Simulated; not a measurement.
# K2OsBr6, r2SCAN: a self-consistent calculation at fixed positions

Program: an electronic-structure code (development build), plane waves with its own PAW datasets. The cell is strained, with displaced atoms. It was generated, and needn't be a real material.

## Input

Lengths are in Å, energies in eV and positions fractional. Keys for the starting density, mixing and convergence are left out.

```yaml
crystal:
  lattice:
    - [0.073115, 5.030605, 5.072009]
    - [5.31827, 0.005589, 5.139534]
    - [5.236927, 5.016788, 0.086931]
  atoms:
    - { symbol: K, position: [0.23234, 0.237299, 0.261106] }
    - { symbol: K, position: [0.72781, 0.756774, 0.766305] }
    - { symbol: Os, position: [0.993027, 0.013389, 0.994565] }
    - { symbol: Br, position: [0.756397, 0.249411, 0.235001] }
    - { symbol: Br, position: [0.244604, 0.777926, 0.251998] }
    - { symbol: Br, position: [0.248378, 0.741505, 0.77921] }
    - { symbol: Br, position: [0.759849, 0.245175, 0.74849] }
    - { symbol: Br, position: [0.263307, 0.241428, 0.744736] }
    - { symbol: Br, position: [0.760293, 0.761135, 0.251603] }
kpoints:
  mp_grid: { grid: [3, 3, 3], shift: [0.5, 0.5, 0.5] }
magnetization:
  spin_polarized: false
scf:
  occupations: { method: fermi_dirac }
  lower_state_search: "off"
hamiltonian:
  pseudopotentials: { kind: paw }
  xc: r2scan
basis:
  ecutwfc: 500
```

## Result

- Free energy: -31248.7897 eV per cell, -3472.0877 eV per atom (its zero depends on the PAW datasets)
- Energy extrapolated to zero smearing: -31248.6549 eV per cell
- Valence electrons: 76
- k-points at the start of the run: 14
- Spin: not polarised

Electrons near each atom are the smooth valence density's integral over a sphere (radii in Å: K 1.40, Os 1.40, Br 1.40). The spheres may overlap, only waves up to 11 Å⁻¹ are summed, and the values aren't ionic charges.

| Atom | Electrons |
|---|---|
| K 1 | 7.79 |
| K 2 | 7.79 |
| Os 3 | 14.72 |
| Br 4 | 6.13 |
| Br 5 | 6.11 |
| Br 6 | 6.11 |
| Br 7 | 6.17 |
| Br 8 | 6.12 |
| Br 9 | 6.14 |

Long-wave Fourier components of the smooth valence density, as the integral over the cell of the density times exp(-iG·r), in electrons:

| h k l | d, Å | Re | Im |
|---|---|---|---|
| 1 1 1 | 5.957 | 13.7 | -0.21 |
| 0 1 0 | 5.948 | 16.0 | -1.17 |
| 1 0 0 | 5.848 | 14.0 | 0.48 |
| 0 0 1 | 5.826 | 14.9 | 0.34 |
| 0 1 1 | 5.239 | 9.29 | -0.27 |
| 1 1 0 | 5.061 | 9.25 | -2.43 |
| 1 0 1 | 5.021 | 8.95 | -0.63 |
| 1 2 1 | 3.696 | 14.3 | -0.66 |
| 1 -1 0 | 3.628 | 14.3 | 2.01 |
| 1 1 2 | 3.622 | 14.6 | 0.80 |
| 1 0 -1 | 3.587 | 14.2 | 2.88 |
| 2 1 1 | 3.571 | 14.2 | 4.04 |
| 0 1 -1 | 3.557 | 14.1 | 1.17 |
| 0 2 1 | 3.163 | 9.62 | -1.42 |

This state isn't known to be the ground state.
